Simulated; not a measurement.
# Pb2Ag2Br2O2, PBE: a self-consistent calculation at fixed positions

Program: an electronic-structure code (development build), plane waves with its own PAW datasets. The cell is strained, with displaced atoms. It was generated, and needn't be a real material.

## Input

Lengths are in Å, energies in eV and positions fractional. Keys for the starting density, mixing and convergence are left out.

```yaml
crystal:
  lattice:
    - [4.15899, -0.013942, -0.017288]
    - [-0.013942, 4.073397, 0.005852]
    - [-0.048073, 0.016272, 11.45761]
  atoms:
    - { symbol: Pb, position: [0.263221, 0.241359, 0.867804] }
    - { symbol: Pb, position: [0.730242, 0.75884, 0.113671] }
    - { symbol: Ag, position: [0.190939, 0.227192, 0.319967] }
    - { symbol: Ag, position: [0.882911, 0.743229, 0.672743] }
    - { symbol: Br, position: [0.274038, 0.279628, 0.595199] }
    - { symbol: Br, position: [0.726242, 0.751169, 0.399046] }
    - { symbol: O, position: [0.696883, 0.339902, 0.000937] }
    - { symbol: O, position: [0.262685, 0.793845, 0.009571] }
kpoints:
  mp_grid: { grid: [4, 5, 2], shift: [0.5, 0.0, 0.5] }
magnetization:
  spin_polarized: false
scf:
  occupations: { method: fermi_dirac }
  lower_state_search: "off"
hamiltonian:
  pseudopotentials: { kind: paw }
  xc: pbe
basis:
  ecutwfc: 420
```

## Result

- Free energy: -45693.1191 eV per cell, -5711.6399 eV per atom (its zero depends on the PAW datasets)
- Energy extrapolated to zero smearing: -45693.1078 eV per cell
- Valence electrons: 92
- k-points at the start of the run: 20
- Spin: not polarised

Electrons near each atom are the smooth valence density's integral over a sphere (radii in Å: Pb 1.40, Ag 1.40, Br 1.40, O 0.95). The spheres may overlap, only waves up to 11 Å⁻¹ are summed, and the values aren't ionic charges.

| Atom | Electrons |
|---|---|
| Pb 1 | 11.82 |
| Pb 2 | 11.96 |
| Ag 3 | 17.75 |
| Ag 4 | 17.82 |
| Br 5 | 6.05 |
| Br 6 | 6.01 |
| O 7 | 5.54 |
| O 8 | 5.51 |

Long-wave Fourier components of the smooth valence density, as its integral over the cell times exp(-iG·r), in electrons:

| h k l | d, Å | Re | Im |
|---|---|---|---|
| 0 0 1 | 11.457 | 3.63 | 0.10 |
| 0 0 2 | 5.729 | -4.49 | -1.49 |
| 1 0 0 | 4.159 | 11.3 | -4.25 |
| 0 1 0 | 4.073 | 0.43 | 0.85 |
| 1 0 -1 | 3.920 | -6.23 | -3.32 |
| 1 0 1 | 3.899 | -13.4 | 6.84 |
| 0 1 1 | 3.841 | -8.69 | -2.30 |
| 0 1 -1 | 3.835 | 7.47 | 3.70 |
| 0 0 3 | 3.819 | 28.7 | -1.11 |
| 1 0 -2 | 3.379 | -38.1 | 8.55 |
| 1 0 2 | 3.352 | 15.4 | 0.26 |
| 0 1 2 | 3.324 | 29.5 | 5.45 |
| 0 1 -2 | 3.315 | -34.2 | 0.74 |
| 1 -1 0 | 2.920 | 32.6 | -10.3 |

This state isn't known to be the ground state.
